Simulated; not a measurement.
# Sr2SnH2Ga2, a composed functional: a self-consistent calculation at fixed positions

Program: an electronic-structure code (development build), plane waves with its own PAW datasets. The cell is a crystal's, with a point defect. It was generated, and needn't be a real material.

## Input

Lengths are in Å, energies in eV and positions fractional. Keys for the starting density, mixing and convergence are left out.

```yaml
crystal:
  lattice:
    - [4.565042, -0.042102, -5.31189]
    - [-2.314964, 4.011402, 0.003471]
    - [4.591548, -0.017518, 5.334779]
  atoms:
    - { symbol: Sr, position: [0.000365, 0.997706, 0.995769] }
    - { symbol: Sr, position: [0.495357, 0.003486, 0.500067] }
    - { symbol: Sn, position: [0.938745, 0.666293, 0.39971] }
    - { symbol: H, position: [0.362059, 0.336372, 0.29849] }
    - { symbol: H, position: [0.874679, 0.340973, 0.804046] }
    - { symbol: Ga, position: [0.041546, 0.337969, 0.636421] }
    - { symbol: Ga, position: [0.532027, 0.334457, 0.134026] }
kpoints:
  mp_grid: { grid: [3, 5, 3], shift: [0.5, 0.0, 0.0] }
magnetization:
  spin_polarized: false
scf:
  occupations: { method: fermi_dirac }
  lower_state_search: "off"
hamiltonian:
  pseudopotentials: { kind: paw }
  xc:
    exchange: { pbe: { weight: 1.0, kappa: 0.541, mu: 0.1622 } }
    correlation: lyp
basis:
  ecutwfc: 420
```

## Result

- Free energy: -20517.0452 eV per cell, -2931.0065 eV per atom (its zero depends on the PAW datasets)
- Energy extrapolated to zero smearing: -20517.0147 eV per cell
- Valence electrons: 62
- k-points at the start of the run: 23
- Spin: not polarised

Electrons near each atom are the smooth valence density's integral over a sphere (radii in Å: Sr 1.40, Sn 1.40, H 0.66, Ga 1.40). The spheres may overlap, only waves up to 11 Å⁻¹ are summed, and the values aren't ionic charges.

| Atom | Electrons |
|---|---|
| Sr 1 | 7.95 |
| Sr 2 | 7.93 |
| Sn 3 | 12.32 |
| H 4 | 0.65 |
| H 5 | 0.65 |
| Ga 6 | 11.96 |
| Ga 7 | 11.89 |

Long-wave Fourier components of the smooth valence density, as its integral over the cell times exp(-iG·r), in electrons:

| h k l | d, Å | Re | Im |
|---|---|---|---|
| 0 0 1 | 6.365 | -9.66 | -6.92 |
| 1 0 0 | 6.324 | 11.2 | 3.52 |
| 1 0 -1 | 5.323 | -13.6 | -11.2 |
| 1 -1 0 | 4.249 | -1.14 | -10.6 |
| 0 1 -1 | 4.245 | -1.08 | -10.3 |
| 0 1 0 | 3.996 | -4.63 | -10.5 |
| 1 -1 1 | 3.995 | -4.20 | -10.0 |
| 1 0 1 | 3.950 | -3.87 | 11.4 |
| 1 0 -2 | 3.245 | 5.59 | -6.97 |
| 2 0 -1 | 3.229 | -8.66 | -0.70 |
| 1 -1 -1 | 3.203 | 32.8 | 0.23 |
| 0 1 -2 | 3.198 | 32.7 | 0.08 |
| 2 -1 0 | 3.192 | 9.25 | 9.65 |
| 1 1 -1 | 3.189 | 9.55 | 9.47 |

This state isn't known to be the ground state.
